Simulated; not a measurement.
# Se4In2Cd, Hartree-Fock: a self-consistent calculation at fixed positions

Program: an electronic-structure code (development build), plane waves with its own PAW datasets. The cell is a known structure type with other elements put in, then strained and with its atoms displaced. It was generated, and needn't be a real material.

## Input

Lengths are in Å, energies in eV and positions fractional. Keys for the starting density, mixing and convergence are left out.

```yaml
crystal:
  lattice:
    - [0.114193, 5.801443, 0.024474]
    - [5.812122, 0.114193, 0.082957]
    - [2.880216, 2.933349, -5.42471]
  atoms:
    - { symbol: Se, position: [0.34783, 0.396704, 0.733465] }
    - { symbol: Se, position: [0.60138, 0.083033, 0.265801] }
    - { symbol: Se, position: [0.908422, 0.885475, 0.712914] }
    - { symbol: Se, position: [0.118307, 0.625153, 0.280226] }
    - { symbol: In, position: [0.746922, 0.231933, 0.497646] }
    - { symbol: Cd, position: [0.003147, 0.982081, 0.995491] }
    - { symbol: In, position: [0.506818, 0.513078, 0.008245] }
kpoints:
  mp_grid: { grid: [2, 2, 2], shift: [0, 0, 0] }
magnetization:
  spin_polarized: false
scf:
  occupations: { method: fermi_dirac }
hamiltonian:
  pseudopotentials: { kind: paw }
  xc: hf
total_charge: 1
basis:
  ecutwfc: 420
```

## Result

The hybrid ran on the mesh above. Its free energy and density were then corrected to a 4×4×4 mesh, by adding the change that a PBE run showed between the two meshes.

- Free energy: -41006.3285 eV per cell, -5858.0469 eV per atom (its zero depends on the PAW datasets)
- Valence electrons: 109
- k-points at the start of the run: 8
- Spin: not polarised

Electrons near each atom are the smooth valence density's integral over a sphere (radii in Å: Se 1.40, In 1.40, Cd 1.40). The spheres may overlap, only waves up to 11 Å⁻¹ are summed, and the values aren't ionic charges.

| Atom | Electrons |
|---|---|
| Se 1 | 14.96 |
| Se 2 | 15.11 |
| Se 3 | 15.18 |
| Se 4 | 15.05 |
| In 5 | 11.50 |
| Cd 6 | 18.88 |
| In 7 | 11.34 |

Long-wave Fourier components of the smooth valence density, as its integral over the cell times exp(-iG·r), in electrons:

| h k l | d, Å | Re | Im |
|---|---|---|---|
| 0 0 1 | 5.477 | 8.54 | -0.33 |
| 0 1 0 | 5.194 | 9.59 | -3.87 |
| 1 0 0 | 5.141 | 9.24 | 5.50 |
| 1 0 1 | 5.108 | 7.43 | -4.27 |
| 0 1 1 | 5.070 | 6.90 | 8.27 |
| 1 1 1 | 4.186 | 15.1 | -0.25 |
| 1 -1 0 | 4.025 | 14.9 | 2.10 |
| 1 1 0 | 3.369 | 28.3 | 46.7 |
| 1 1 2 | 3.284 | 33.5 | -43.2 |
| 1 -1 1 | 3.266 | 28.7 | 42.5 |
| 1 -1 -1 | 3.221 | 30.3 | -46.6 |
| 0 1 -1 | 3.132 | 3.08 | 9.68 |
| 1 0 -1 | 3.100 | 1.71 | -11.7 |
| 1 0 2 | 3.079 | 7.16 | 11.6 |

This state isn't known to be the ground state.
